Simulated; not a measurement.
# Cr8ReF3, r2SCAN: a self-consistent calculation at fixed positions

Program: an electronic-structure code (development build), plane waves with its own PAW datasets. The cell is a crystal's, with a point defect. It was generated, and needn't be a real material.

## Input

Lengths are in Å, energies in eV and positions fractional. Keys for the starting density, mixing and convergence are left out.

```yaml
crystal:
  lattice:
    - [4.879602, 0.039222, 0.068287]
    - [-2.405834, 4.120401, 0.003561]
    - [0.110835, 0.070664, 7.652261]
  atoms:
    - { symbol: Cr, position: [0.820415, 0.632409, 0.237021] }
    - { symbol: Cr, position: [0.14936, 0.832342, 0.757525] }
    - { symbol: Cr, position: [0.343806, 0.16642, 0.243623] }
    - { symbol: Cr, position: [0.171958, 0.34665, 0.733242] }
    - { symbol: Cr, position: [0.832094, 0.175871, 0.245173] }
    - { symbol: Cr, position: [0.685883, 0.856311, 0.746301] }
    - { symbol: Cr, position: [0.016522, 0.030686, 0.989093] }
    - { symbol: Cr, position: [0.010031, 0.006601, 0.501506] }
    - { symbol: Re, position: [0.372978, 0.68686, 0.075171] }
    - { symbol: F, position: [0.659497, 0.310038, 0.563809] }
    - { symbol: F, position: [0.313008, 0.667751, 0.457284] }
    - { symbol: F, position: [0.700221, 0.355572, 0.945074] }
kpoints:
  mp_grid: { grid: [4, 4, 3], shift: [0.5, 0.5, 0.5] }
magnetization:
  spin_polarized: false
scf:
  occupations: { method: fermi_dirac }
  lower_state_search: "off"
hamiltonian:
  pseudopotentials: { kind: paw }
  xc: r2scan
total_charge: 1
basis:
  ecutwfc: 500
```

## Result

- Free energy: -40367.5212 eV per cell, -3363.9601 eV per atom (its zero depends on the PAW datasets)
- Energy extrapolated to zero smearing: -40367.2729 eV per cell
- Valence electrons: 147
- k-points at the start of the run: 24
- Spin: not polarised

Electrons near each atom are the smooth valence density's integral over a sphere (radii in Å: Cr 1.40, Re 1.40, F 0.96). The spheres may overlap, only waves up to 11 Å⁻¹ are summed, and the values aren't ionic charges.

| Atom | Electrons |
|---|---|
| Cr 1 | 13.73 |
| Cr 2 | 13.72 |
| Cr 3 | 13.76 |
| Cr 4 | 13.70 |
| Cr 5 | 13.79 |
| Cr 6 | 13.68 |
| Cr 7 | 13.89 |
| Cr 8 | 13.64 |
| Re 9 | 13.43 |
| F 10 | 6.59 |
| F 11 | 6.60 |
| F 12 | 6.60 |

Long-wave Fourier components of the smooth valence density, as its integral over the cell times exp(-iG·r), in electrons:

| h k l | d, Å | Re | Im |
|---|---|---|---|
| 0 0 1 | 7.649 | 6.68 | -2.10 |
| 1 0 0 | 4.232 | 18.9 | -2.34 |
| 1 -1 0 | 4.174 | 16.3 | 3.95 |
| 0 1 0 | 4.139 | 18.1 | 0.00 |
| 0 0 2 | 3.825 | -22.8 | -9.39 |
| 1 0 1 | 3.757 | 6.89 | 6.27 |
| 1 -1 1 | 3.687 | -10.9 | 5.88 |
| 0 1 1 | 3.668 | -11.8 | 7.46 |
| 1 0 -1 | 3.651 | -12.0 | -5.64 |
| 1 -1 -1 | 3.641 | 10.0 | -1.93 |
| 0 1 -1 | 3.613 | 8.44 | -0.75 |
| 1 0 2 | 2.886 | -0.85 | 1.01 |
| 1 -1 2 | 2.841 | 6.04 | 3.40 |
| 0 1 2 | 2.834 | 2.83 | 4.02 |

This state isn't known to be the ground state.
